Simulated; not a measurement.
# Ni2O4Ag4, r2SCAN: a self-consistent calculation at fixed positions

Program: an electronic-structure code (development build), plane waves with its own PAW datasets. The cell matches entry 1509682 of the Crystallography Open Database, at 1.014 times its volume per atom.

## Input

Lengths are in Å, energies in eV and positions fractional. Keys for the starting density, mixing and convergence are left out.

```yaml
crystal:
  lattice:
    - [2.53603934, 1.46416992, 0.0]
    - [2.53603934, -1.46416992, 0.0]
    - [3.38139919, 0.0, -16.1351535]
  atoms:
    - { symbol: Ni, position: [0.0, 0.0, 0.0], spin: 2.0 }
    - { symbol: Ni, position: [0.0, 0.0, 0.5], spin: -2.0 }
    - { symbol: O, position: [0.3894, 0.3894, 0.43665] }
    - { symbol: O, position: [0.3894, 0.3894, 0.93665] }
    - { symbol: O, position: [0.6106, 0.6106, 0.06335] }
    - { symbol: O, position: [0.6106, 0.6106, 0.56335] }
    - { symbol: Ag, position: [0.7911, 0.7911, 0.320565] }
    - { symbol: Ag, position: [0.7911, 0.7911, 0.820565] }
    - { symbol: Ag, position: [0.2089, 0.2089, 0.179435] }
    - { symbol: Ag, position: [0.2089, 0.2089, 0.679435] }
kpoints:
  mp_grid: { grid: [7, 7, 2], shift: [0.0, 0.0, 0.5] }
magnetization:
  spin_polarized: true
scf:
  occupations: { method: cold, width: 0.0163 }
hamiltonian:
  pseudopotentials: { kind: paw }
  xc: r2scan
basis:
  ecutwfc: 500
```

## Result

- Free energy: -44376.2996 eV per cell, -4437.6300 eV per atom (its zero depends on the PAW datasets)
- Energy extrapolated to zero smearing: -44376.2997 eV per cell
- Valence electrons: 136
- k-points at the start of the run: 28
- Spin: collinear
- Total spin moment of the cell: about 0.0 μB

Electrons near each atom are the smooth valence density's integral over a sphere (radii in Å: Ni 1.38, O 0.95, Ag 1.40). The spheres may overlap, only waves up to 11 Å⁻¹ are summed, and the values aren't ionic charges. The spin moments are the program's own, from other spheres that don't overlap.

| Atom | Electrons | Spin moment, μB |
|---|---|---|
| Ni 1 | 18.26 | 0.98 |
| Ni 2 | 18.26 | -0.98 |
| O 3 | 5.65 | 0.01 |
| O 4 | 5.65 | -0.01 |
| O 5 | 5.65 | -0.01 |
| O 6 | 5.65 | 0.01 |
| Ag 7 | 18.02 | 0.01 |
| Ag 8 | 18.02 | -0.01 |
| Ag 9 | 18.02 | -0.01 |
| Ag 10 | 18.02 | 0.01 |

Long-wave Fourier components of the smooth valence density, as the integral over the cell of the density times exp(-iG·r), in electrons:

| h k l | d, Å | Re | Im |
|---|---|---|---|
| 0 0 2 | 8.068 | 5.38 | 0.00 |
| 0 0 4 | 4.034 | 17.9 | 0.00 |
| 0 0 6 | 2.689 | 54.3 | 0.00 |
| 1 1 2 | 2.522 | 22.9 | 0.00 |
| 0 1 0 | 2.522 | 23.8 | 0.00 |
| 1 0 0 | 2.522 | 23.8 | 0.00 |
| 1 1 0 | 2.482 | -10.4 | 0.00 |
| 0 1 2 | 2.482 | -16.1 | 0.00 |
| 1 0 2 | 2.482 | -16.1 | 0.00 |
| 1 1 4 | 2.339 | 35.8 | 0.00 |
| 0 1 -2 | 2.339 | 32.8 | 0.00 |
| 1 0 -2 | 2.339 | 32.8 | 0.00 |
| 1 1 -2 | 2.246 | 70.5 | 0.00 |
| 0 1 4 | 2.246 | 66.9 | 0.00 |

This state isn't known to be the ground state.
